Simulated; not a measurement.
# CaO, r2SCAN: a self-consistent calculation at fixed positions

Program: an electronic-structure code (development build), plane waves with its own PAW datasets. The cell matches entry 9006728 of the Crystallography Open Database, at 0.971 times its volume per atom.

## Input

Lengths are in Å, energies in eV and positions fractional. Keys for the starting density, mixing and convergence are left out.

```yaml
crystal:
  lattice:
    - [0.0, 2.45845502, 2.45845502]
    - [2.45845502, 0.0, 2.45845502]
    - [2.45845502, 2.45845502, 0.0]
  atoms:
    - { symbol: Ca, position: [0.0, 0.0, 0.0] }
    - { symbol: O, position: [0.5, 0.5, 0.5] }
kpoints:
  mp_grid: { grid: [6, 6, 6], shift: [0.0, 0.0, 0.0] }
magnetization:
  spin_polarized: false
scf:
  occupations: { method: methfessel_paxton, width: 0.0557 }
  lower_state_search: "off"
hamiltonian:
  pseudopotentials: { kind: paw }
  xc: r2scan
basis:
  ecutwfc: 500
```

## Result

- Free energy: -2394.0402 eV per cell, -1197.0201 eV per atom (its zero depends on the PAW datasets)
- Energy extrapolated to zero smearing: -2394.0402 eV per cell
- Valence electrons: 16
- k-points at the start of the run: 16
- Spin: not polarised

Electrons near each atom are the smooth valence density's integral over a sphere (radii in Å: Ca 1.40, O 0.95). The spheres may overlap, only waves up to 11 Å⁻¹ are summed, and the values aren't ionic charges.

| Atom | Electrons |
|---|---|
| Ca 1 | 8.54 |
| O 2 | 5.67 |

Long-wave Fourier components of the smooth valence density, as its integral over the cell times exp(-iG·r), in electrons:

| h k l | d, Å | Re | Im |
|---|---|---|---|
| 0 0 1 | 2.839 | 0.95 | 0.00 |
| 0 1 0 | 2.839 | 0.95 | 0.00 |
| 1 0 0 | 2.839 | 0.95 | 0.00 |
| 1 1 1 | 2.839 | 0.95 | 0.00 |
| 0 1 1 | 2.458 | 8.62 | 0.00 |
| 1 0 1 | 2.458 | 8.62 | 0.00 |
| 1 1 0 | 2.458 | 8.62 | 0.00 |
| 0 1 -1 | 1.738 | 5.15 | 0.00 |
| 1 0 -1 | 1.738 | 5.15 | 0.00 |
| 1 1 2 | 1.738 | 5.15 | 0.00 |
| 1 2 1 | 1.738 | 5.15 | 0.00 |
| 1 -1 0 | 1.738 | 5.15 | 0.00 |
| 2 1 1 | 1.738 | 5.15 | 0.00 |
| 0 1 2 | 1.482 | 0.26 | 0.00 |

This state isn't known to be the ground state.
